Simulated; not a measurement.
# Sb4Te4Se2, r2SCAN: a self-consistent calculation at fixed positions

Program: an electronic-structure code (development build), plane waves with its own PAW datasets. The cell is strained, with displaced atoms. It was generated, and needn't be a real material.

## Input

Lengths are in Å, energies in eV and positions fractional. Keys for the starting density, mixing and convergence are left out.

```yaml
crystal:
  lattice:
    - [6.112794, 3.519499, 0.102591]
    - [-2.068114, 3.572354, -0.010905]
    - [0.150476, -2.324697, 10.186986]
  atoms:
    - { symbol: Sb, position: [0.208144, 0.625543, 0.186352] }
    - { symbol: Sb, position: [0.697169, 0.142196, 0.167363] }
    - { symbol: Sb, position: [0.310056, 0.958747, 0.833646] }
    - { symbol: Sb, position: [0.784419, 0.444535, 0.826108] }
    - { symbol: Te, position: [0.380382, 0.165604, 0.340369] }
    - { symbol: Te, position: [0.918189, 0.674361, 0.391335] }
    - { symbol: Te, position: [0.067396, 0.265362, 0.648526] }
    - { symbol: Te, position: [0.602688, 0.801716, 0.631402] }
    - { symbol: Se, position: [0.989701, 0.012257, 0.99867] }
    - { symbol: Se, position: [0.493252, 0.474403, 0.025124] }
kpoints:
  mp_grid: { grid: [3, 5, 2], shift: [0.5, 0.0, 0.5] }
magnetization:
  spin_polarized: false
scf:
  occupations: { method: methfessel_paxton, width: 0.1049 }
  lower_state_search: "off"
hamiltonian:
  pseudopotentials: { kind: paw }
  xc: r2scan
basis:
  ecutwfc: 500
```

## Result

- Free energy: -64932.2054 eV per cell, -6493.2205 eV per atom (its zero depends on the PAW datasets)
- Energy extrapolated to zero smearing: -64932.2057 eV per cell
- Valence electrons: 156
- k-points at the start of the run: 15
- Spin: not polarised

Electrons near each atom are the smooth valence density's integral over a sphere (radii in Å: Sb 1.40, Te 1.40, Se 1.40). The spheres may overlap, only waves up to 11 Å⁻¹ are summed, and the values aren't ionic charges.

| Atom | Electrons |
|---|---|
| Sb 1 | 13.03 |
| Sb 2 | 12.96 |
| Sb 3 | 12.89 |
| Sb 4 | 12.92 |
| Te 5 | 14.14 |
| Te 6 | 13.98 |
| Te 7 | 14.03 |
| Te 8 | 14.01 |
| Se 9 | 14.98 |
| Se 10 | 15.11 |

Long-wave Fourier components of the smooth valence density, as the integral over the cell of the density times exp(-iG·r), in electrons:

| h k l | d, Å | Re | Im |
|---|---|---|---|
| 0 0 1 | 10.195 | 17.5 | -1.84 |
| 1 0 0 | 7.028 | 0.77 | 0.71 |
| 1 0 -1 | 6.036 | 1.35 | -5.30 |
| 1 0 1 | 5.565 | -12.1 | 2.92 |
| 0 0 2 | 5.098 | -8.21 | -3.60 |
| 1 0 -2 | 4.308 | -0.77 | 1.69 |
| 0 1 -1 | 4.050 | 0.83 | -11.1 |
| 0 1 0 | 4.042 | 2.74 | -4.91 |
| 1 0 2 | 3.966 | 9.46 | 11.5 |
| 0 1 -2 | 3.536 | 2.35 | 3.06 |
| 1 -1 0 | 3.534 | 3.97 | -8.54 |
| 1 1 -1 | 3.531 | -1.39 | 10.7 |
| 0 1 1 | 3.520 | -0.06 | -3.88 |
| 2 0 0 | 3.514 | 7.26 | 3.88 |

This state isn't known to be the ground state.
